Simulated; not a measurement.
# Ca4C6Li2H2, r2SCAN: a self-consistent calculation at fixed positions

Program: an electronic-structure code (development build), plane waves with its own PAW datasets. The cell is strained, with displaced atoms. It was generated, and needn't be a real material.

## Input

Lengths are in Å, energies in eV and positions fractional. Keys for the starting density, mixing and convergence are left out.

```yaml
crystal:
  lattice:
    - [6.677687, -0.224297, 0.031364]
    - [-0.224297, 7.091305, 0.012175]
    - [0.017245, 0.006694, 3.704324]
  atoms:
    - { symbol: Ca, position: [0.177575, 0.682608, 0.50812] }
    - { symbol: Ca, position: [0.314142, 0.18104, 0.485733] }
    - { symbol: Ca, position: [0.824055, 0.321552, 0.488399] }
    - { symbol: Ca, position: [0.678483, 0.812474, 0.491114] }
    - { symbol: C, position: [0.641883, 0.14141, 0.00814] }
    - { symbol: C, position: [0.862159, 0.640212, 0.015087] }
    - { symbol: C, position: [0.358187, 0.868568, 0.98369] }
    - { symbol: C, position: [0.140623, 0.360182, 0.006759] }
    - { symbol: C, position: [0.994315, 0.49322, 0.01731] }
    - { symbol: C, position: [0.505697, 0.98624, 0.976152] }
    - { symbol: Li, position: [0.002082, 0.997941, 0.013787] }
    - { symbol: Li, position: [0.488025, 0.496897, 0.006822] }
    - { symbol: H, position: [0.99737, 0.005149, 0.505847] }
    - { symbol: H, position: [0.496627, 0.503281, 0.502447] }
kpoints:
  mp_grid: { grid: [3, 3, 5], shift: [0.0, 0.0, 0.5] }
magnetization:
  spin_polarized: false
scf:
  occupations: { method: fermi_dirac }
  lower_state_search: "off"
hamiltonian:
  pseudopotentials: { kind: paw }
  xc: r2scan
basis:
  ecutwfc: 500
```

## Result

- Free energy: -9243.0296 eV per cell, -660.2164 eV per atom (its zero depends on the PAW datasets)
- Energy extrapolated to zero smearing: -9243.0295 eV per cell
- Valence electrons: 72
- k-points at the start of the run: 23
- Spin: not polarised

Electrons near each atom are the smooth valence density's integral over a sphere (radii in Å: Ca 1.40, C 1.06, Li 1.40, H 0.66). The spheres may overlap, only waves up to 11 Å⁻¹ are summed, and the values aren't ionic charges.

| Atom | Electrons |
|---|---|
| Ca 1 | 8.56 |
| Ca 2 | 8.51 |
| Ca 3 | 8.60 |
| Ca 4 | 8.54 |
| C 5 | 4.04 |
| C 6 | 3.99 |
| C 7 | 4.35 |
| C 8 | 4.00 |
| C 9 | 4.45 |
| C 10 | 4.77 |
| Li 11 | 2.81 |
| Li 12 | 2.82 |
| H 13 | 0.68 |
| H 14 | 0.67 |

Long-wave Fourier components of the smooth valence density, as its integral over the cell times exp(-iG·r), in electrons:

| h k l | d, Å | Re | Im |
|---|---|---|---|
| 0 1 0 | 7.080 | -0.26 | 0.18 |
| 1 0 0 | 6.667 | 0.65 | -0.18 |
| 1 -1 0 | 5.020 | -10.6 | 0.27 |
| 1 1 0 | 4.703 | -10.8 | -0.96 |
| 0 0 1 | 3.704 | -6.50 | -1.48 |
| 0 2 0 | 3.540 | -7.93 | 0.62 |
| 2 0 0 | 3.333 | -7.18 | 0.04 |
| 0 1 1 | 3.288 | -0.76 | 0.44 |
| 0 1 -1 | 3.277 | 1.47 | -0.80 |
| 1 0 1 | 3.251 | 0.58 | -0.66 |
| 1 0 -1 | 3.225 | -1.22 | 0.82 |
| 1 -2 0 | 3.215 | 7.78 | -0.04 |
| 2 -1 0 | 3.095 | -8.85 | -1.03 |
| 1 2 0 | 3.045 | -7.93 | -0.52 |

This state isn't known to be the ground state.
